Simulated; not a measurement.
# Sn2Ti2Pt2, PBE: a self-consistent calculation at fixed positions

Program: an electronic-structure code (development build), plane waves with its own PAW datasets. The cell is strained, with displaced atoms. It was generated, and needn't be a real material.

## Input

Lengths are in Å, energies in eV and positions fractional. Keys for the starting density, mixing and convergence are left out.

```yaml
crystal:
  lattice:
    - [-6.402898, 3.162893, 3.199476]
    - [3.139155, -0.024179, 3.099067]
    - [3.178381, 3.180161, -0.063405]
  atoms:
    - { symbol: Sn, position: [0.244809, 0.824388, 0.708897] }
    - { symbol: Sn, position: [0.708144, 0.247065, 0.247897] }
    - { symbol: Ti, position: [0.995123, 0.022157, 0.988838] }
    - { symbol: Ti, position: [0.485281, 0.514778, 0.488104] }
    - { symbol: Pt, position: [0.115255, 0.427671, 0.3663] }
    - { symbol: Pt, position: [0.617802, 0.878219, 0.846654] }
kpoints:
  mp_grid: { grid: [3, 5, 5], shift: [0.0, 0.0, 0.0] }
magnetization:
  spin_polarized: false
scf:
  occupations: { method: fermi_dirac }
  lower_state_search: "off"
hamiltonian:
  pseudopotentials: { kind: paw }
  xc: pbe
basis:
  ecutwfc: 420
```

## Result

- Free energy: -42098.0480 eV per cell, -7016.3413 eV per atom (its zero depends on the PAW datasets)
- Energy extrapolated to zero smearing: -42098.0417 eV per cell
- Valence electrons: 88
- k-points at the start of the run: 38
- Spin: not polarised

Electrons near each atom are the smooth valence density's integral over a sphere (radii in Å: Sn 1.40, Ti 1.40, Pt 1.40). The spheres may overlap, only waves up to 11 Å⁻¹ are summed, and the values aren't ionic charges.

| Atom | Electrons |
|---|---|
| Sn 1 | 12.39 |
| Sn 2 | 12.41 |
| Ti 3 | 10.68 |
| Ti 4 | 10.77 |
| Pt 5 | 17.11 |
| Pt 6 | 17.20 |

Long-wave Fourier components of the smooth valence density, as the integral over the cell of the density times exp(-iG·r), in electrons:

| h k l | d, Å | Re | Im |
|---|---|---|---|
| 1 0 0 | 7.345 | -2.63 | -0.90 |
| 0 0 1 | 3.855 | -3.68 | 0.66 |
| 1 -1 -1 | 3.797 | 4.45 | -3.77 |
| 0 1 0 | 3.783 | 2.15 | 1.90 |
| 1 0 -1 | 3.705 | -0.20 | 25.1 |
| 2 0 0 | 3.672 | 1.49 | -28.7 |
| 1 -1 0 | 3.644 | -6.81 | 20.4 |
| 0 1 1 | 3.607 | -0.65 | 25.5 |
| 1 0 1 | 3.182 | 8.88 | 2.92 |
| 2 -1 -1 | 3.179 | 8.71 | 5.20 |
| 1 1 0 | 3.139 | 8.51 | 0.71 |
| 2 0 -1 | 2.942 | 4.33 | 1.21 |
| 2 -1 0 | 2.913 | -3.23 | 1.06 |
| 1 1 1 | 2.869 | 6.74 | -3.67 |

This state isn't known to be the ground state.
